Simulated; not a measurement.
# H4S2, LDA: a self-consistent calculation at fixed positions

Program: an electronic-structure code (development build), plane waves with its own PAW datasets. The cell is strained, with displaced atoms. It was generated, and needn't be a real material.

## Input

Lengths are in Å, energies in eV and positions fractional. Keys for the starting density, mixing and convergence are left out.

```yaml
crystal:
  lattice:
    - [-2.927828, 6.016878, 3.007599]
    - [2.733763, -0.035493, 2.88452]
    - [2.771675, 2.967065, -0.073405]
  atoms:
    - { symbol: H, position: [0.131847, 0.442779, 0.261903] }
    - { symbol: H, position: [0.643633, 0.895024, 0.276412] }
    - { symbol: H, position: [0.351249, 0.155673, 0.820977] }
    - { symbol: H, position: [0.869815, 0.666109, 0.76703] }
    - { symbol: S, position: [0.964144, 0.993322, 0.031224] }
    - { symbol: S, position: [0.504834, 0.505719, 0.98146] }
kpoints:
  mp_grid: { grid: [3, 5, 5], shift: [0.0, 0.0, 0.0] }
magnetization:
  spin_polarized: false
scf:
  occupations: { method: fermi_dirac }
  lower_state_search: "off"
hamiltonian:
  pseudopotentials: { kind: paw }
  xc: lda
basis:
  ecutwfc: 420
```

## Result

- Free energy: -1793.2766 eV per cell, -298.8794 eV per atom (its zero depends on the PAW datasets)
- Energy extrapolated to zero smearing: -1793.2551 eV per cell
- Valence electrons: 16
- k-points at the start of the run: 38
- Spin: not polarised

Electrons near each atom are the smooth valence density's integral over a sphere (radii in Å: H 0.66, S 1.32). The spheres may overlap, only waves up to 11 Å⁻¹ are summed, and the values aren't ionic charges.

| Atom | Electrons |
|---|---|
| H 1 | 0.36 |
| H 2 | 0.37 |
| H 3 | 0.36 |
| H 4 | 0.37 |
| S 5 | 4.81 |
| S 6 | 4.80 |

Long-wave Fourier components of the smooth valence density, as the integral over the cell of the density times exp(-iG·r), in electrons:

| h k l | d, Å | Re | Im |
|---|---|---|---|
| 1 0 0 | 6.872 | -0.02 | 1.27 |
| 1 0 1 | 3.584 | -0.04 | -0.36 |
| 0 1 0 | 3.509 | -0.06 | 0.44 |
| 2 0 0 | 3.436 | 5.46 | 1.18 |
| 0 0 1 | 3.398 | 6.10 | -0.28 |
| 0 1 1 | 3.350 | 0.12 | -0.82 |
| 1 -1 0 | 3.336 | 5.94 | 0.56 |
| 1 1 1 | 3.282 | 5.80 | 0.38 |
| 2 0 1 | 2.996 | 2.98 | 1.24 |
| 1 1 0 | 2.950 | 2.90 | 1.05 |
| 1 -1 -1 | 2.799 | 2.62 | -0.28 |
| 1 0 -1 | 2.694 | -0.22 | 0.92 |
| 2 1 1 | 2.683 | -0.08 | 0.56 |
| 2 -1 0 | 2.665 | -0.32 | 0.89 |

This state isn't known to be the ground state.
